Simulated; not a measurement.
# Pt6Zn6, PBE: a self-consistent calculation at fixed positions

Program: an electronic-structure code (development build), plane waves with its own PAW datasets. The cell is a slab in vacuum. It was generated, and needn't be a real material.

## Input

Lengths are in Å, energies in eV and positions fractional. Keys for the starting density, mixing and convergence are left out.

```yaml
crystal:
  lattice:
    - [2.711644, 0.0, 0.0]
    - [0.073204, 2.708376, 0.0]
    - [0.0, 0.0, 31.976154]
  atoms:
    - { symbol: Pt, position: [0.591775, 0.494821, 0.128773] }
    - { symbol: Pt, position: [0.727367, 0.579174, 0.340312] }
    - { symbol: Pt, position: [0.844407, 0.625316, 0.559858] }
    - { symbol: Pt, position: [0.476579, 0.529021, 0.032914] }
    - { symbol: Pt, position: [0.656237, 0.559262, 0.248262] }
    - { symbol: Pt, position: [0.842762, 0.591495, 0.460663] }
    - { symbol: Zn, position: [0.001764, 0.027306, 0.074515] }
    - { symbol: Zn, position: [0.152382, 0.1188, 0.292673] }
    - { symbol: Zn, position: [0.353377, 0.057358, 0.502391] }
    - { symbol: Zn, position: [0.159691, 0.021908, 0.187478] }
    - { symbol: Zn, position: [0.242898, 0.080482, 0.403027] }
    - { symbol: Zn, position: [0.422594, 0.157074, 0.615796] }
kpoints:
  mp_grid: { grid: [7, 7, 1], shift: [0.5, 0.0, 0.0] }
magnetization:
  spin_polarized: false
scf:
  occupations: { method: fermi_dirac }
  lower_state_search: "off"
hamiltonian:
  pseudopotentials: { kind: paw }
  xc: pbe
basis:
  ecutwfc: 420
```

## Result

- Free energy: -95051.4240 eV per cell, -7920.9520 eV per atom (its zero depends on the PAW datasets)
- Energy extrapolated to zero smearing: -95051.3793 eV per cell
- Valence electrons: 180
- k-points at the start of the run: 25
- Spin: not polarised

Electrons near each atom are the smooth valence density's integral over a sphere (radii in Å: Pt 1.40, Zn 1.40). The spheres may overlap, only waves up to 11 Å⁻¹ are summed, and the values aren't ionic charges.

| Atom | Electrons |
|---|---|
| Pt 1 | 17.32 |
| Pt 2 | 17.42 |
| Pt 3 | 17.30 |
| Pt 4 | 17.37 |
| Pt 5 | 17.52 |
| Pt 6 | 17.62 |
| Zn 7 | 12.67 |
| Zn 8 | 12.85 |
| Zn 9 | 12.57 |
| Zn 10 | 11.59 |
| Zn 11 | 11.61 |
| Zn 12 | 11.40 |

Long-wave Fourier components of the smooth valence density, as its integral over the cell times exp(-iG·r), in electrons:

| h k l | d, Å | Re | Im |
|---|---|---|---|
| 0 0 1 | 31.976 | -32.2 | -74.1 |
| 0 0 2 | 15.988 | 24.4 | -25.6 |
| 0 0 3 | 10.659 | -4.98 | -2.56 |
| 0 0 4 | 7.994 | 4.62 | -30.8 |
| 0 0 5 | 6.395 | -4.62 | -13.3 |
| 0 0 6 | 5.329 | -6.09 | 2.50 |
| 0 0 7 | 4.568 | 2.90 | -18.6 |
| 0 0 8 | 3.997 | 1.36 | 0.09 |
| 0 0 9 | 3.553 | -2.94 | -19.0 |
| 0 0 10 | 3.198 | -11.8 | -6.68 |
| 0 0 11 | 2.907 | -4.25 | -2.99 |
| 1 0 0 | 2.711 | -8.47 | 6.87 |
| 0 1 0 | 2.708 | -12.1 | 0.89 |
| 1 0 1 | 2.701 | -3.08 | -5.28 |

This state isn't known to be the ground state.
